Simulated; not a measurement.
# Sr2GaTaO6, PBEsol: a self-consistent calculation at fixed positions

Program: an electronic-structure code (development build), plane waves with its own PAW datasets. The cell is strained, with displaced atoms. It was generated, and needn't be a real material.

## Input

Lengths are in Å, energies in eV and positions fractional. Keys for the starting density, mixing and convergence are left out.

```yaml
crystal:
  lattice:
    - [0.089529, 5.687124, -0.032657]
    - [5.586126, 0.089529, -0.127104]
    - [2.927819, 2.911448, -4.02884]
  atoms:
    - { symbol: Sr, position: [0.741897, 0.242323, 0.513701] }
    - { symbol: Sr, position: [0.252208, 0.76174, 0.488475] }
    - { symbol: Ga, position: [0.000723, 0.015327, 0.991889] }
    - { symbol: Ta, position: [0.476603, 0.469604, 0.028949] }
    - { symbol: O, position: [0.248344, 0.23374, 0.508987] }
    - { symbol: O, position: [0.759728, 0.762049, 0.486466] }
    - { symbol: O, position: [0.234895, 0.277304, 0.991815] }
    - { symbol: O, position: [0.271337, 0.774366, 0.997731] }
    - { symbol: O, position: [0.774721, 0.735358, 0.991204] }
    - { symbol: O, position: [0.719081, 0.218268, 0.00408] }
kpoints:
  mp_grid: { grid: [4, 4, 5], shift: [0.0, 0.5, 0.5] }
magnetization:
  spin_polarized: false
scf:
  occupations: { method: fermi_dirac }
  lower_state_search: "off"
hamiltonian:
  pseudopotentials: { kind: paw }
  xc: pbesol
basis:
  ecutwfc: 420
```

## Result

- Free energy: -23911.7114 eV per cell, -2391.1711 eV per atom (its zero depends on the PAW datasets)
- Energy extrapolated to zero smearing: -23911.7114 eV per cell
- Valence electrons: 82
- k-points at the start of the run: 40
- Spin: not polarised

Electrons near each atom are the smooth valence density's integral over a sphere (radii in Å: Sr 1.40, Ga 1.40, Ta 1.40, O 0.95). The spheres may overlap, only waves up to 11 Å⁻¹ are summed, and the values aren't ionic charges.

| Atom | Electrons |
|---|---|
| Sr 1 | 8.04 |
| Sr 2 | 8.06 |
| Ga 3 | 12.99 |
| Ta 4 | 11.95 |
| O 5 | 5.79 |
| O 6 | 5.69 |
| O 7 | 5.75 |
| O 8 | 5.71 |
| O 9 | 5.67 |
| O 10 | 5.77 |

Long-wave Fourier components of the smooth valence density, as its integral over the cell times exp(-iG·r), in electrons:

| h k l | d, Å | Re | Im |
|---|---|---|---|
| 0 1 1 | 4.656 | 1.75 | -0.55 |
| 1 0 1 | 4.636 | 0.98 | 0.74 |
| 1 0 0 | 4.590 | 1.13 | -1.38 |
| 0 1 0 | 4.462 | 3.93 | -2.43 |
| 1 1 1 | 4.046 | 16.0 | 1.49 |
| 0 0 1 | 3.946 | 16.5 | -0.58 |
| 1 -1 0 | 3.921 | 16.1 | -0.21 |
| 1 1 2 | 2.884 | 14.5 | -0.35 |
| 2 0 1 | 2.842 | 15.3 | 0.61 |
| 1 -1 -1 | 2.816 | 14.2 | 1.50 |
| 0 2 1 | 2.790 | 14.9 | -0.08 |
| 1 1 0 | 2.770 | 13.4 | 2.29 |
| 1 -1 1 | 2.748 | 13.6 | 0.81 |
| 2 1 2 | 2.462 | -1.16 | -0.86 |

This state isn't known to be the ground state.
